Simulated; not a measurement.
# RbTe, r2SCAN: a self-consistent calculation at fixed positions

Program: an electronic-structure code (development build), plane waves with its own PAW datasets. The cell is a known structure type with other elements put in, at an estimated volume. It was generated, and needn't be a real material.

## Input

Lengths are in Å, energies in eV and positions fractional. Keys for the starting density, mixing and convergence are left out.

```yaml
crystal:
  lattice:
    - [0.0, 3.217502, 3.217502]
    - [3.217502, 0.0, 3.217502]
    - [3.217502, 3.217502, 0.0]
  atoms:
    - { symbol: Rb, position: [0.0, 0.0, 0.0] }
    - { symbol: Te, position: [0.5, 0.5, 0.5] }
kpoints:
  mp_grid: { grid: [5, 5, 5], shift: [0.0, 0.0, 0.0] }
magnetization:
  spin_polarized: false
scf:
  occupations: { method: fermi_dirac, width: 0.0841 }
  lower_state_search: "off"
hamiltonian:
  pseudopotentials: { kind: paw }
  xc: r2scan
basis:
  ecutwfc: 500
```

## Result

- Free energy: -10273.0155 eV per cell, -5136.5077 eV per atom (its zero depends on the PAW datasets)
- Energy extrapolated to zero smearing: -10272.9785 eV per cell
- Valence electrons: 25
- k-points at the start of the run: 10
- Spin: not polarised

Electrons near each atom are the smooth valence density's integral over a sphere (radii in Å: Rb 1.40, Te 1.40). The spheres may overlap, only waves up to 11 Å⁻¹ are summed, and the values aren't ionic charges.

| Atom | Electrons |
|---|---|
| Rb 1 | 7.59 |
| Te 2 | 14.15 |

Long-wave Fourier components of the smooth valence density, as its integral over the cell times exp(-iG·r), in electrons:

| h k l | d, Å | Re | Im |
|---|---|---|---|
| 0 0 1 | 3.715 | -5.83 | 0.00 |
| 0 1 0 | 3.715 | -5.83 | 0.00 |
| 1 0 0 | 3.715 | -5.83 | 0.00 |
| 1 1 1 | 3.715 | -5.83 | 0.00 |
| 0 1 1 | 3.217 | 14.5 | 0.00 |
| 1 0 1 | 3.217 | 14.5 | 0.00 |
| 1 1 0 | 3.217 | 14.5 | 0.00 |
| 0 1 -1 | 2.275 | 9.61 | 0.00 |
| 1 0 -1 | 2.275 | 9.61 | 0.00 |
| 1 1 2 | 2.275 | 9.61 | 0.00 |
| 1 2 1 | 2.275 | 9.61 | 0.00 |
| 1 -1 0 | 2.275 | 9.61 | 0.00 |
| 2 1 1 | 2.275 | 9.61 | 0.00 |
| 0 1 2 | 1.940 | -4.02 | 0.00 |

This state isn't known to be the ground state.
